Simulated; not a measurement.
# Sr4C6Li2H2, a composed functional: a self-consistent calculation at fixed positions

Program: an electronic-structure code (development build), plane waves with its own PAW datasets. The cell is a known structure type with other elements put in, at an estimated volume. It was generated, and needn't be a real material.

## Input

Lengths are in Å, energies in eV and positions fractional. Keys for the starting density, mixing and convergence are left out.

```yaml
crystal:
  lattice:
    - [7.076886, 0.0, 0.0]
    - [0.0, 7.076886, 0.0]
    - [0.0, 0.0, 3.891064]
  atoms:
    - { symbol: Sr, position: [0.18142, 0.68142, 0.5] }
    - { symbol: Sr, position: [0.31858, 0.18142, 0.5] }
    - { symbol: Sr, position: [0.81858, 0.31858, 0.5] }
    - { symbol: Sr, position: [0.68142, 0.81858, 0.5] }
    - { symbol: C, position: [0.63735, 0.13735, 0.0] }
    - { symbol: C, position: [0.86265, 0.63735, 0.0] }
    - { symbol: C, position: [0.36265, 0.86265, 0.0] }
    - { symbol: C, position: [0.13735, 0.36265, 0.0] }
    - { symbol: C, position: [0.0, 0.5, 0.0] }
    - { symbol: C, position: [0.5, 0.0, 0.0] }
    - { symbol: Li, position: [0.0, 0.0, 0.0] }
    - { symbol: Li, position: [0.5, 0.5, 0.0] }
    - { symbol: H, position: [0.0, 0.0, 0.5] }
    - { symbol: H, position: [0.5, 0.5, 0.5] }
kpoints:
  mp_grid: { grid: [3, 3, 5], shift: [0.5, 0.5, 0.0] }
magnetization:
  spin_polarized: false
scf:
  occupations: { method: fermi_dirac }
  lower_state_search: "off"
hamiltonian:
  pseudopotentials: { kind: paw }
  xc:
    exchange: { pbe: { weight: 1.0, kappa: 0.514, mu: 0.2173 } }
    correlation: pbe
basis:
  ecutwfc: 420
```

## Result

- Free energy: -16084.4243 eV per cell, -1148.8874 eV per atom (its zero depends on the PAW datasets)
- Energy extrapolated to zero smearing: -16084.4242 eV per cell
- Valence electrons: 72
- k-points at the start of the run: 9
- Spin: not polarised

Electrons near each atom are the smooth valence density's integral over a sphere (radii in Å: Sr 1.40, C 1.06, Li 1.40, H 0.66). The spheres may overlap, only waves up to 11 Å⁻¹ are summed, and the values aren't ionic charges.

| Atom | Electrons |
|---|---|
| Sr 1 | 8.16 |
| Sr 2 | 8.16 |
| Sr 3 | 8.16 |
| Sr 4 | 8.16 |
| C 5 | 4.03 |
| C 6 | 4.03 |
| C 7 | 4.03 |
| C 8 | 4.03 |
| C 9 | 4.53 |
| C 10 | 4.53 |
| Li 11 | 2.70 |
| Li 12 | 2.70 |
| H 13 | 0.65 |
| H 14 | 0.65 |

Long-wave Fourier components of the smooth valence density, as its integral over the cell times exp(-iG·r), in electrons:

| h k l | d, Å | Re | Im |
|---|---|---|---|
| 1 1 0 | 5.004 | -10.7 | 0.00 |
| 1 -1 0 | 5.004 | -10.7 | 0.00 |
| 0 0 1 | 3.891 | -3.71 | 0.00 |
| 0 2 0 | 3.538 | -5.42 | 0.00 |
| 2 0 0 | 3.538 | -5.42 | 0.00 |
| 1 2 0 | 3.165 | -5.84 | 0.00 |
| 1 -2 0 | 3.165 | 5.84 | 0.00 |
| 2 1 0 | 3.165 | 5.84 | 0.00 |
| 2 -1 0 | 3.165 | -5.84 | 0.00 |
| 1 1 1 | 3.072 | -3.30 | 0.00 |
| 1 1 -1 | 3.072 | -3.30 | 0.00 |
| 1 -1 1 | 3.072 | -3.30 | 0.00 |
| 1 -1 -1 | 3.072 | -3.30 | 0.00 |
| 0 2 1 | 2.618 | 14.7 | 0.00 |

This state isn't known to be the ground state.
